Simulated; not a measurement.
# Br4Rb2I2Pd, PBE: a self-consistent calculation at fixed positions

Program: an electronic-structure code (development build), plane waves with its own PAW datasets. The cell is strained, with displaced atoms. It was generated, and needn't be a real material.

## Input

Lengths are in Å, energies in eV and positions fractional. Keys for the starting density, mixing and convergence are left out.

```yaml
crystal:
  lattice:
    - [-4.263393, 4.194757, 4.554092]
    - [4.222056, -4.254581, 4.571322]
    - [4.236564, 4.227752, -4.609851]
  atoms:
    - { symbol: Br, position: [0.184701, 0.212762, 0.400981] }
    - { symbol: Br, position: [0.266131, 0.813701, 0.034636] }
    - { symbol: Br, position: [0.812522, 0.767318, 0.588474] }
    - { symbol: Br, position: [0.784593, 0.185104, 0.958446] }
    - { symbol: Rb, position: [0.250201, 0.780709, 0.539842] }
    - { symbol: Rb, position: [0.762403, 0.232145, 0.464533] }
    - { symbol: I, position: [0.349095, 0.313012, 0.009459] }
    - { symbol: I, position: [0.60465, 0.630511, 0.997099] }
    - { symbol: Pd, position: [0.958125, 0.001044, 0.979294] }
kpoints:
  mp_grid: { grid: [3, 3, 3], shift: [0.0, 0.0, 0.5] }
magnetization:
  spin_polarized: false
scf:
  occupations: { method: fermi_dirac }
  lower_state_search: "off"
hamiltonian:
  pseudopotentials: { kind: paw }
  xc: pbe
basis:
  ecutwfc: 420
```

## Result

- Free energy: -39672.8410 eV per cell, -4408.0934 eV per atom (its zero depends on the PAW datasets)
- Energy extrapolated to zero smearing: -39672.8379 eV per cell
- Valence electrons: 98
- k-points at the start of the run: 14
- Spin: not polarised

Electrons near each atom are the smooth valence density's integral over a sphere (radii in Å: Br 1.40, Rb 1.40, I 1.40, Pd 1.40). The spheres may overlap, only waves up to 11 Å⁻¹ are summed, and the values aren't ionic charges.

| Atom | Electrons |
|---|---|
| Br 1 | 6.07 |
| Br 2 | 6.01 |
| Br 3 | 6.13 |
| Br 4 | 6.35 |
| Rb 5 | 7.43 |
| Rb 6 | 7.44 |
| I 7 | 15.04 |
| I 8 | 15.05 |
| Pd 9 | 17.47 |

Long-wave Fourier components of the smooth valence density, as its integral over the cell times exp(-iG·r), in electrons:

| h k l | d, Å | Re | Im |
|---|---|---|---|
| 1 0 -1 | 6.232 | -1.94 | -1.76 |
| 0 1 -1 | 6.230 | 8.88 | -4.99 |
| 0 1 0 | 6.175 | 8.91 | -2.83 |
| 1 0 0 | 6.148 | 0.87 | 1.02 |
| 1 -1 0 | 5.987 | 31.2 | 4.34 |
| 0 0 1 | 5.949 | 32.8 | 1.55 |
| 1 1 -1 | 4.562 | 14.7 | -1.04 |
| 1 -1 -1 | 4.229 | 34.3 | 3.80 |
| 1 -1 1 | 4.211 | 34.2 | 5.39 |
| 1 1 -2 | 3.648 | 17.2 | -4.62 |
| 0 2 -1 | 3.634 | 14.3 | -5.69 |
| 2 0 -1 | 3.624 | 20.8 | 6.22 |
| 1 1 0 | 3.593 | 18.3 | -0.73 |
| 2 -1 -1 | 3.502 | -6.72 | 4.34 |

This state isn't known to be the ground state.
